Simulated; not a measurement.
# ZrRu3Al2, r2SCAN: a self-consistent calculation at fixed positions

Program: an electronic-structure code (development build), plane waves with its own PAW datasets. The cell is a known structure type with other elements put in, then strained and with its atoms displaced. It was generated, and needn't be a real material.

## Input

Lengths are in Å, energies in eV and positions fractional. Keys for the starting density, mixing and convergence are left out.

```yaml
crystal:
  lattice:
    - [5.450031, -0.0568, -0.065606]
    - [-2.774206, 4.863558, -0.042223]
    - [-0.035937, -0.047455, 3.030417]
  atoms:
    - { symbol: Zr, position: [0.993936, 0.998793, 0.954592] }
    - { symbol: Ru, position: [0.49272, 0.012403, 0.524086] }
    - { symbol: Ru, position: [0.508437, 0.508716, 0.505601] }
    - { symbol: Ru, position: [0.997675, 0.496932, 0.489939] }
    - { symbol: Al, position: [0.327653, 0.681349, 0.99528] }
    - { symbol: Al, position: [0.636806, 0.327833, 0.985117] }
kpoints:
  mp_grid: { grid: [4, 4, 6], shift: [0.0, 0.5, 0.0] }
magnetization:
  spin_polarized: false
scf:
  occupations: { method: fermi_dirac }
  lower_state_search: "off"
hamiltonian:
  pseudopotentials: { kind: paw }
  xc: r2scan
basis:
  ecutwfc: 500
```

## Result

- Free energy: -22945.4509 eV per cell, -3824.2418 eV per atom (its zero depends on the PAW datasets)
- Energy extrapolated to zero smearing: -22945.3837 eV per cell
- Valence electrons: 66
- k-points at the start of the run: 48
- Spin: not polarised

Electrons near each atom are the smooth valence density's integral over a sphere (radii in Å: Zr 1.40, Ru 1.40, Al 1.40). The spheres may overlap, only waves up to 11 Å⁻¹ are summed, and the values aren't ionic charges.

| Atom | Electrons |
|---|---|
| Zr 1 | 9.90 |
| Ru 2 | 16.01 |
| Ru 3 | 15.96 |
| Ru 4 | 15.89 |
| Al 5 | 4.32 |
| Al 6 | 4.78 |

Long-wave Fourier components of the smooth valence density, as its integral over the cell times exp(-iG·r), in electrons:

| h k l | d, Å | Re | Im |
|---|---|---|---|
| 0 1 0 | 4.833 | -5.79 | -0.45 |
| 1 -1 0 | 4.790 | -5.80 | -1.51 |
| 1 0 0 | 4.704 | -6.08 | 0.41 |
| 0 0 1 | 3.029 | -22.4 | 3.01 |
| 1 -2 0 | 2.799 | -2.75 | -2.28 |
| 1 1 0 | 2.748 | -3.01 | -0.63 |
| 2 -1 0 | 2.724 | -3.12 | 2.45 |
| 0 1 -1 | 2.603 | 12.8 | -2.48 |
| 1 0 -1 | 2.590 | 12.6 | 0.72 |
| 1 -1 -1 | 2.567 | 12.3 | 0.17 |
| 1 -1 1 | 2.553 | 12.5 | 1.95 |
| 0 1 1 | 2.531 | 12.5 | 3.14 |
| 1 0 1 | 2.505 | 12.1 | -0.78 |
| 0 2 0 | 2.416 | 27.0 | -1.66 |

This state isn't known to be the ground state.
